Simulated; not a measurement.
# Ag3Ti3Se6, PBE: a self-consistent calculation at fixed positions

Program: an electronic-structure code (development build), plane waves with its own PAW datasets. The cell is a known structure type with other elements put in, then strained and with its atoms displaced. It was generated, and needn't be a real material.

## Input

Lengths are in Å, energies in eV and positions fractional. Keys for the starting density, mixing and convergence are left out.

```yaml
crystal:
  lattice:
    - [3.938427, 0.009315, -0.00539]
    - [-1.961147, 3.413096, -0.089326]
    - [-0.025363, -0.500014, 17.978592]
  atoms:
    - { symbol: Ag, position: [0.938707, 0.993811, 0.00824] }
    - { symbol: Ti, position: [0.054524, 0.008628, 0.506297] }
    - { symbol: Ag, position: [0.358377, 0.673808, 0.661354] }
    - { symbol: Ag, position: [0.680429, 0.349466, 0.328366] }
    - { symbol: Ti, position: [0.33441, 0.673398, 0.160463] }
    - { symbol: Ti, position: [0.671444, 0.313769, 0.846735] }
    - { symbol: Se, position: [0.988844, 0.979886, 0.254896] }
    - { symbol: Se, position: [0.07309, 0.046517, 0.748868] }
    - { symbol: Se, position: [0.353429, 0.674616, 0.928183] }
    - { symbol: Se, position: [0.673723, 0.367025, 0.074842] }
    - { symbol: Se, position: [0.320165, 0.658161, 0.40298] }
    - { symbol: Se, position: [0.694229, 0.355945, 0.573085] }
kpoints:
  mp_grid: { grid: [5, 5, 1], shift: [0.0, 0.0, 0.5] }
magnetization:
  spin_polarized: false
scf:
  occupations: { method: fermi_dirac }
  lower_state_search: "off"
hamiltonian:
  pseudopotentials: { kind: paw }
  xc: pbe
basis:
  ecutwfc: 420
```

## Result

- Free energy: -63089.6076 eV per cell, -5257.4673 eV per atom (its zero depends on the PAW datasets)
- Energy extrapolated to zero smearing: -63089.3999 eV per cell
- Valence electrons: 189
- k-points at the start of the run: 13
- Spin: not polarised

Electrons near each atom are the smooth valence density's integral over a sphere (radii in Å: Ag 1.40, Ti 1.40, Se 1.40). The spheres may overlap, only waves up to 11 Å⁻¹ are summed, and the values aren't ionic charges.

| Atom | Electrons |
|---|---|
| Ag 1 | 18.28 |
| Ti 2 | 10.71 |
| Ag 3 | 18.01 |
| Ag 4 | 18.22 |
| Ti 5 | 10.57 |
| Ti 6 | 10.58 |
| Se 7 | 15.10 |
| Se 8 | 15.02 |
| Se 9 | 15.19 |
| Se 10 | 15.25 |
| Se 11 | 15.07 |
| Se 12 | 15.21 |

Long-wave Fourier components of the smooth valence density, as its integral over the cell times exp(-iG·r), in electrons:

| h k l | d, Å | Re | Im |
|---|---|---|---|
| 0 0 1 | 17.959 | 1.77 | -3.71 |
| 0 0 2 | 8.979 | 4.87 | -0.91 |
| 0 0 3 | 5.986 | 28.0 | 3.16 |
| 0 0 4 | 4.490 | 1.73 | -10.7 |
| 0 0 5 | 3.592 | -3.13 | 4.15 |
| 1 0 0 | 3.418 | -1.40 | 1.46 |
| 0 1 0 | 3.414 | -3.52 | 1.33 |
| 1 -1 0 | 3.405 | 0.95 | 0.48 |
| 0 1 -1 | 3.388 | 10.7 | -1.97 |
| 1 0 -1 | 3.377 | -8.43 | 10.6 |
| 1 -1 1 | 3.361 | -0.11 | 7.10 |
| 1 0 1 | 3.340 | 17.0 | 4.52 |
| 1 -1 -1 | 3.330 | 16.4 | 5.77 |
| 0 1 1 | 3.321 | 6.51 | 4.33 |

This state isn't known to be the ground state.
